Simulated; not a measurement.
# TlC, PBE: a self-consistent calculation at fixed positions

Program: an electronic-structure code (development build), plane waves with its own PAW datasets. The cell matches entry 4031661 of the Crystallography Open Database, at 0.981 times its volume per atom.

## Input

Lengths are in Å, energies in eV and positions fractional. Keys for the starting density, mixing and convergence are left out.

```yaml
crystal:
  lattice:
    - [3.967876, 0.0, 0.0]
    - [0.0, 3.967876, 0.0]
    - [0.0, 0.0, 3.967876]
  atoms:
    - { symbol: Tl, position: [0.0, 0.0, 0.0] }
    - { symbol: C, position: [0.5, 0.5, 0.5] }
kpoints:
  mp_grid: { grid: [5, 5, 5], shift: [0.0, 0.0, 0.0] }
magnetization:
  spin_polarized: false
scf:
  occupations: { method: fermi_dirac }
  lower_state_search: "off"
hamiltonian:
  pseudopotentials: { kind: paw }
  xc: pbe
basis:
  ecutwfc: 420
```

## Result

- Free energy: -11688.6735 eV per cell, -5844.3368 eV per atom (its zero depends on the PAW datasets)
- Energy extrapolated to zero smearing: -11688.6322 eV per cell
- Valence electrons: 17
- k-points at the start of the run: 10
- Spin: not polarised

Electrons near each atom are the smooth valence density's integral over a sphere (radii in Å: Tl 1.40, C 1.06). The spheres may overlap, only waves up to 11 Å⁻¹ are summed, and the values aren't ionic charges.

| Atom | Electrons |
|---|---|
| Tl 1 | 11.07 |
| C 2 | 2.93 |

Long-wave Fourier components of the smooth valence density, as its integral over the cell times exp(-iG·r), in electrons:

| h k l | d, Å | Re | Im |
|---|---|---|---|
| 0 0 1 | 3.968 | 5.91 | 0.00 |
| 0 1 0 | 3.968 | 5.91 | 0.00 |
| 1 0 0 | 3.968 | 5.91 | 0.00 |
| 0 1 1 | 2.806 | 8.35 | 0.00 |
| 0 1 -1 | 2.806 | 8.35 | 0.00 |
| 1 0 1 | 2.806 | 8.35 | 0.00 |
| 1 0 -1 | 2.806 | 8.35 | 0.00 |
| 1 1 0 | 2.806 | 8.35 | 0.00 |
| 1 -1 0 | 2.806 | 8.35 | 0.00 |
| 1 1 1 | 2.291 | 3.54 | 0.00 |
| 1 1 -1 | 2.291 | 3.54 | 0.00 |
| 1 -1 1 | 2.291 | 3.54 | 0.00 |
| 1 -1 -1 | 2.291 | 3.54 | 0.00 |
| 0 0 2 | 1.984 | 4.79 | 0.00 |

This state isn't known to be the ground state.
